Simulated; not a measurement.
# Si8Mo4, PBE: a self-consistent calculation at fixed positions

Program: an electronic-structure code (development build), plane waves with its own PAW datasets. The cell is a known structure type with other elements put in, then strained and with its atoms displaced. It was generated, and needn't be a real material.

## Input

Lengths are in Å, energies in eV and positions fractional. Keys for the starting density, mixing and convergence are left out.

```yaml
crystal:
  lattice:
    - [6.248677, 0.012726, -0.016222]
    - [0.006924, 3.387585, -0.006889]
    - [-0.021948, -0.017132, 8.519471]
  atoms:
    - { symbol: Si, position: [0.865392, 0.254423, 0.03703] }
    - { symbol: Si, position: [0.627818, 0.746807, 0.536333] }
    - { symbol: Si, position: [0.365148, 0.242904, 0.463726] }
    - { symbol: Si, position: [0.139965, 0.747118, 0.956443] }
    - { symbol: Mo, position: [0.253262, 0.256751, 0.168742] }
    - { symbol: Mo, position: [0.242673, 0.774046, 0.669545] }
    - { symbol: Mo, position: [0.752072, 0.238707, 0.324482] }
    - { symbol: Mo, position: [0.740675, 0.752361, 0.83271] }
    - { symbol: Si, position: [0.94099, 0.248631, 0.632931] }
    - { symbol: Si, position: [0.565837, 0.752131, 0.132917] }
    - { symbol: Si, position: [0.434292, 0.259404, 0.870326] }
    - { symbol: Si, position: [0.046738, 0.755251, 0.369835] }
kpoints:
  mp_grid: { grid: [3, 5, 2], shift: [0.5, 0.5, 0.5] }
magnetization:
  spin_polarized: false
scf:
  occupations: { method: fermi_dirac }
  lower_state_search: "off"
hamiltonian:
  pseudopotentials: { kind: paw }
  xc: pbe
basis:
  ecutwfc: 420
```

## Result

- Free energy: -24915.6614 eV per cell, -2076.3051 eV per atom (its zero depends on the PAW datasets)
- Energy extrapolated to zero smearing: -24915.6462 eV per cell
- Valence electrons: 88
- k-points at the start of the run: 15
- Spin: not polarised

Electrons near each atom are the smooth valence density's integral over a sphere (radii in Å: Si 1.40, Mo 1.40). The spheres may overlap, only waves up to 11 Å⁻¹ are summed, and the values aren't ionic charges.

| Atom | Electrons |
|---|---|
| Si 1 | 3.73 |
| Si 2 | 3.68 |
| Si 3 | 3.71 |
| Si 4 | 3.72 |
| Mo 5 | 12.80 |
| Mo 6 | 12.89 |
| Mo 7 | 12.89 |
| Mo 8 | 12.84 |
| Si 9 | 3.49 |
| Si 10 | 3.54 |
| Si 11 | 3.55 |
| Si 12 | 3.50 |

Long-wave Fourier components of the smooth valence density, as its integral over the cell times exp(-iG·r), in electrons:

| h k l | d, Å | Re | Im |
|---|---|---|---|
| 0 0 1 | 8.519 | 0.62 | -0.16 |
| 1 0 0 | 6.249 | -0.24 | 0.06 |
| 1 0 -1 | 5.051 | -1.31 | 0.38 |
| 1 0 1 | 5.026 | 0.11 | 0.36 |
| 0 0 2 | 4.260 | -15.2 | -0.17 |
| 1 0 -2 | 3.528 | 25.8 | -0.06 |
| 1 0 2 | 3.511 | -25.9 | -0.94 |
| 0 1 0 | 3.388 | 1.68 | -0.06 |
| 0 1 -1 | 3.152 | 24.9 | -1.08 |
| 0 1 1 | 3.143 | -27.1 | 0.66 |
| 2 0 0 | 3.124 | -29.2 | -1.00 |
| 1 1 0 | 2.983 | -0.07 | -0.29 |
| 1 -1 0 | 2.973 | 0.29 | -0.13 |
| 2 0 -1 | 2.938 | -1.50 | -0.23 |

This state isn't known to be the ground state.
